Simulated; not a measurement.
# MnInNi2, PBE with spin-orbit coupling: a self-consistent calculation at fixed positions

Program: an electronic-structure code (development build), plane waves with its own PAW datasets. The cell matches entry 1537968 of the Crystallography Open Database, at 0.982 times its volume per atom.

## Input

Lengths are in Å, energies in eV and positions fractional. Keys for the starting density, mixing and convergence are left out.

```yaml
crystal:
  lattice:
    - [0.0, 3.018635, 3.018635]
    - [3.018635, 0.0, 3.018635]
    - [3.018635, 3.018635, 0.0]
  atoms:
    - { symbol: Mn, position: [0.5, 0.5, 0.5] }
    - { symbol: In, position: [0.0, 0.0, 0.0] }
    - { symbol: Ni, position: [0.25, 0.25, 0.25] }
    - { symbol: Ni, position: [0.75, 0.75, 0.75] }
kpoints:
  mp_grid: { grid: [5, 5, 5], shift: [0.0, 0.0, 0.0] }
magnetization:
  noncollinear: true
  spin_orbit: true
scf:
  occupations: { method: fermi_dirac }
hamiltonian:
  pseudopotentials: { kind: paw_fr }
  xc: pbe
basis:
  ecutwfc: 420
```

## Result

- Free energy: -21177.8392 eV per cell, -5294.4598 eV per atom (its zero depends on the PAW datasets)
- Energy extrapolated to zero smearing: -21177.6813 eV per cell
- Valence electrons: 64
- k-points at the start of the run: 10
- Spin: spinor wavefunctions, with every site's spin moment under 0.01 μB

Electrons near each atom are the smooth valence density's integral over a sphere (radii in Å: Mn 1.40, In 1.40, Ni 1.38). The spheres may overlap, only waves up to 11 Å⁻¹ are summed, and the values aren't ionic charges.

| Atom | Electrons |
|---|---|
| Mn 1 | 14.49 |
| In 2 | 11.84 |
| Ni 3 | 17.72 |
| Ni 4 | 17.72 |

Long-wave Fourier components of the smooth valence density, as its integral over the cell times exp(-iG·r), in electrons:

| h k l | d, Å | Re | Im |
|---|---|---|---|
| 0 0 1 | 3.486 | -2.78 | 0.00 |
| 0 1 0 | 3.486 | -2.78 | 0.00 |
| 1 0 0 | 3.486 | -2.78 | 0.00 |
| 1 1 1 | 3.486 | -2.78 | 0.00 |
| 0 1 1 | 3.019 | -9.31 | 0.00 |
| 1 0 1 | 3.019 | -9.31 | 0.00 |
| 1 1 0 | 3.019 | -9.31 | 0.00 |
| 0 1 -1 | 2.135 | 35.2 | 0.00 |
| 1 0 -1 | 2.135 | 35.2 | 0.00 |
| 1 1 2 | 2.135 | 35.2 | 0.00 |
| 1 2 1 | 2.135 | 35.2 | 0.00 |
| 1 -1 0 | 2.135 | 35.2 | 0.00 |
| 2 1 1 | 2.135 | 35.2 | 0.00 |
| 0 1 2 | 1.820 | -2.64 | 0.00 |

A later search on this cell and these settings reached a state 335 meV per atom lower, so the state above isn't the ground state.
